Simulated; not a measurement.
# Cs2CrCl4, r2SCAN: a self-consistent calculation at fixed positions

Program: an electronic-structure code (development build), plane waves with its own PAW datasets. The cell is a known structure type with other elements put in, at an estimated volume. It was generated, and needn't be a real material.

## Input

Lengths are in Å, energies in eV and positions fractional. Keys for the starting density, mixing and convergence are left out.

```yaml
crystal:
  lattice:
    - [7.19566577, 0.0, 0.0]
    - [0.0, 7.19566577, 0.0]
    - [0.0, 0.0, 4.19065754]
  atoms:
    - { symbol: Cs, position: [0.0, 0.5, 0.5], spin: 0.0 }
    - { symbol: Cs, position: [0.5, 0.0, 0.5], spin: 0.0 }
    - { symbol: Cr, position: [0.0, 0.0, 0.0], spin: 3.0 }
    - { symbol: Cl, position: [0.23, 0.23, 0.0], spin: 0.0 }
    - { symbol: Cl, position: [0.77, 0.23, 0.0], spin: 0.0 }
    - { symbol: Cl, position: [0.77, 0.77, 0.0], spin: 0.0 }
    - { symbol: Cl, position: [0.23, 0.77, 0.0], spin: 0.0 }
kpoints:
  mp_grid: { grid: [3, 3, 4], shift: [0.5, 0.5, 0.5] }
magnetization:
  spin_polarized: true
scf:
  occupations: { method: fermi_dirac, width: 0.1227 }
hamiltonian:
  pseudopotentials: { kind: paw }
  xc: r2scan
basis:
  ecutwfc: 500
```

## Result

- Free energy: -19101.5489 eV per cell, -2728.7927 eV per atom (its zero depends on the PAW datasets)
- Energy extrapolated to zero smearing: -19101.5489 eV per cell
- Valence electrons: 60
- k-points at the start of the run: 6
- Spin: collinear
- Total spin moment of the cell: about 4.0 μB

Electrons near each atom are the smooth valence density's integral over a sphere (radii in Å: Cs 1.40, Cr 1.40, Cl 1.28). The spheres may overlap, only waves up to 11 Å⁻¹ are summed, and the values aren't ionic charges. The spin moments are the program's own, from other spheres that don't overlap.

| Atom | Electrons | Spin moment, μB |
|---|---|---|
| Cs 1 | 6.73 | 0.00 |
| Cs 2 | 6.73 | 0.00 |
| Cr 3 | 13.18 | 3.32 |
| Cl 4 | 6.30 | 0.00 |
| Cl 5 | 6.30 | 0.00 |
| Cl 6 | 6.30 | 0.00 |
| Cl 7 | 6.30 | 0.00 |

Long-wave Fourier components of the smooth valence density, as its integral over the cell times exp(-iG·r), in electrons:

| h k l | d, Å | Re | Im |
|---|---|---|---|
| 0 1 0 | 7.196 | 15.9 | 0.00 |
| 1 0 0 | 7.196 | 15.9 | 0.00 |
| 1 1 0 | 5.088 | 0.24 | 0.00 |
| 1 -1 0 | 5.088 | 0.24 | 0.00 |
| 0 0 1 | 4.191 | 21.3 | 0.00 |
| 0 1 1 | 3.621 | 12.6 | 0.00 |
| 0 1 -1 | 3.621 | 12.6 | 0.00 |
| 1 0 1 | 3.621 | 12.6 | 0.00 |
| 1 0 -1 | 3.621 | 12.6 | 0.00 |
| 0 2 0 | 3.598 | 1.38 | 0.00 |
| 2 0 0 | 3.598 | 1.38 | 0.00 |
| 1 1 1 | 3.235 | 17.0 | 0.00 |
| 1 1 -1 | 3.235 | 17.0 | 0.00 |
| 1 -1 1 | 3.235 | 17.0 | 0.00 |

This state isn't known to be the ground state.
